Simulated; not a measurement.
# Cs4C4N4S4, PBE: a self-consistent calculation at fixed positions

Program: an electronic-structure code (development build), plane waves with its own PAW datasets. The cell matches entry 1528715 of the Crystallography Open Database, at 0.985 times its volume per atom.

## Input

Lengths are in Å, energies in eV and positions fractional. Keys for the starting density, mixing and convergence are left out.

```yaml
crystal:
  lattice:
    - [7.937653, 0.0, 0.0]
    - [0.0, 6.299977, 0.0]
    - [0.0, 0.0, 8.289863]
  atoms:
    - { symbol: Cs, position: [0.174, 0.25, 0.106] }
    - { symbol: Cs, position: [0.326, 0.75, 0.606] }
    - { symbol: Cs, position: [0.674, 0.25, 0.394] }
    - { symbol: Cs, position: [0.826, 0.75, 0.894] }
    - { symbol: C, position: [0.172, 0.25, 0.559] }
    - { symbol: C, position: [0.328, 0.75, 0.059] }
    - { symbol: C, position: [0.672, 0.25, 0.941] }
    - { symbol: C, position: [0.828, 0.75, 0.441] }
    - { symbol: "N", position: [0.28, 0.25, 0.472] }
    - { symbol: "N", position: [0.22, 0.75, 0.972] }
    - { symbol: "N", position: [0.78, 0.25, 0.028] }
    - { symbol: "N", position: [0.72, 0.75, 0.528] }
    - { symbol: S, position: [0.0194, 0.25, 0.689] }
    - { symbol: S, position: [0.4806, 0.75, 0.189] }
    - { symbol: S, position: [0.5194, 0.25, 0.811] }
    - { symbol: S, position: [0.9806, 0.75, 0.311] }
kpoints:
  mp_grid: { grid: [3, 3, 2], shift: [0.5, 0.0, 0.0] }
magnetization:
  spin_polarized: false
scf:
  occupations: { method: cold, width: 0.0639 }
  lower_state_search: "off"
hamiltonian:
  pseudopotentials: { kind: paw }
  xc: pbe
basis:
  ecutwfc: 420
```

## Result

- Free energy: -28837.2097 eV per cell, -1802.3256 eV per atom (its zero depends on the PAW datasets)
- Energy extrapolated to zero smearing: -28837.2097 eV per cell
- Valence electrons: 96
- k-points at the start of the run: 8
- Spin: not polarised

Electrons near each atom are the smooth valence density's integral over a sphere (radii in Å: Cs 1.40, C 1.06, N 1.02, S 1.32). The spheres may overlap, only waves up to 11 Å⁻¹ are summed, and the values aren't ionic charges.

| Atom | Electrons |
|---|---|
| Cs 1 | 6.69 |
| Cs 2 | 6.69 |
| Cs 3 | 6.69 |
| Cs 4 | 6.69 |
| C 5 | 5.12 |
| C 6 | 5.12 |
| C 7 | 5.12 |
| C 8 | 5.12 |
| N 9 | 5.45 |
| N 10 | 5.45 |
| N 11 | 5.45 |
| N 12 | 5.45 |
| S 13 | 5.70 |
| S 14 | 5.70 |
| S 15 | 5.70 |
| S 16 | 5.70 |

Long-wave Fourier components of the smooth valence density, as its integral over the cell times exp(-iG·r), in electrons:

| h k l | d, Å | Re | Im |
|---|---|---|---|
| 1 0 1 | 5.733 | -0.44 | 0.00 |
| 1 0 -1 | 5.733 | -0.44 | 0.00 |
| 0 1 1 | 5.016 | 3.90 | 0.00 |
| 0 1 -1 | 5.016 | -3.90 | 0.00 |
| 1 1 1 | 4.240 | 12.6 | 0.00 |
| 1 1 -1 | 4.240 | 12.6 | 0.00 |
| 1 -1 1 | 4.240 | -12.6 | 0.00 |
| 1 -1 -1 | 4.240 | -12.6 | 0.00 |
| 0 0 2 | 4.145 | 17.4 | 0.00 |
| 2 0 0 | 3.969 | -17.4 | 0.00 |
| 1 0 2 | 3.674 | -16.3 | 0.00 |
| 1 0 -2 | 3.674 | 16.3 | 0.00 |
| 2 0 1 | 3.580 | -0.71 | 0.00 |
| 2 0 -1 | 3.580 | 0.71 | 0.00 |

This state isn't known to be the ground state.
